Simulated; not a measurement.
# NiY, PBE: a self-consistent calculation at fixed positions

Program: an electronic-structure code (development build), plane waves with its own PAW datasets. The cell is a known structure type with other elements put in, then strained and with its atoms displaced. It was generated, and needn't be a real material.

## Input

Lengths are in Å, energies in eV and positions fractional. Keys for the starting density, mixing and convergence are left out.

```yaml
crystal:
  lattice:
    - [3.422645, -0.004329, -0.006614]
    - [-0.004329, 3.370001, -0.014411]
    - [-0.006614, -0.014411, 3.403179]
  atoms:
    - { symbol: Ni, position: [0.993992, 0.070138, 0.004476] }
    - { symbol: "Y", position: [0.533905, 0.516078, 0.558036] }
kpoints:
  mp_grid: { grid: [5, 5, 5], shift: [0.5, 0.5, 0.5] }
magnetization:
  spin_polarized: false
scf:
  occupations: { method: fermi_dirac }
  lower_state_search: "off"
hamiltonian:
  pseudopotentials: { kind: paw }
  xc: pbe
basis:
  ecutwfc: 420
```

## Result

- Free energy: -9689.1170 eV per cell, -4844.5585 eV per atom (its zero depends on the PAW datasets)
- Energy extrapolated to zero smearing: -9689.1111 eV per cell
- Valence electrons: 29
- k-points at the start of the run: 63
- Spin: not polarised

Electrons near each atom are the smooth valence density's integral over a sphere (radii in Å: Ni 1.38, Y 1.40). The spheres may overlap, only waves up to 11 Å⁻¹ are summed, and the values aren't ionic charges.

| Atom | Electrons |
|---|---|
| Ni 1 | 17.54 |
| Y 2 | 8.98 |

Long-wave Fourier components of the smooth valence density, as its integral over the cell times exp(-iG·r), in electrons:

| h k l | d, Å | Re | Im |
|---|---|---|---|
| 1 0 0 | 3.423 | 8.57 | 1.85 |
| 0 0 1 | 3.403 | 8.84 | 1.76 |
| 0 1 0 | 3.370 | 7.09 | -5.56 |
| 1 0 -1 | 2.418 | 15.9 | 1.39 |
| 1 0 1 | 2.409 | 15.3 | -2.00 |
| 0 1 -1 | 2.405 | 14.7 | -3.81 |
| 1 -1 0 | 2.404 | 14.5 | 5.10 |
| 1 1 0 | 2.398 | 14.7 | -5.89 |
| 0 1 1 | 2.384 | 14.1 | -7.12 |
| 1 1 -1 | 1.968 | 6.75 | -3.90 |
| 1 -1 1 | 1.967 | 6.72 | 5.74 |
| 1 -1 -1 | 1.961 | 6.25 | 4.27 |
| 1 1 1 | 1.952 | 7.11 | -2.53 |
| 2 0 0 | 1.711 | 10.8 | -0.10 |

This state isn't known to be the ground state.
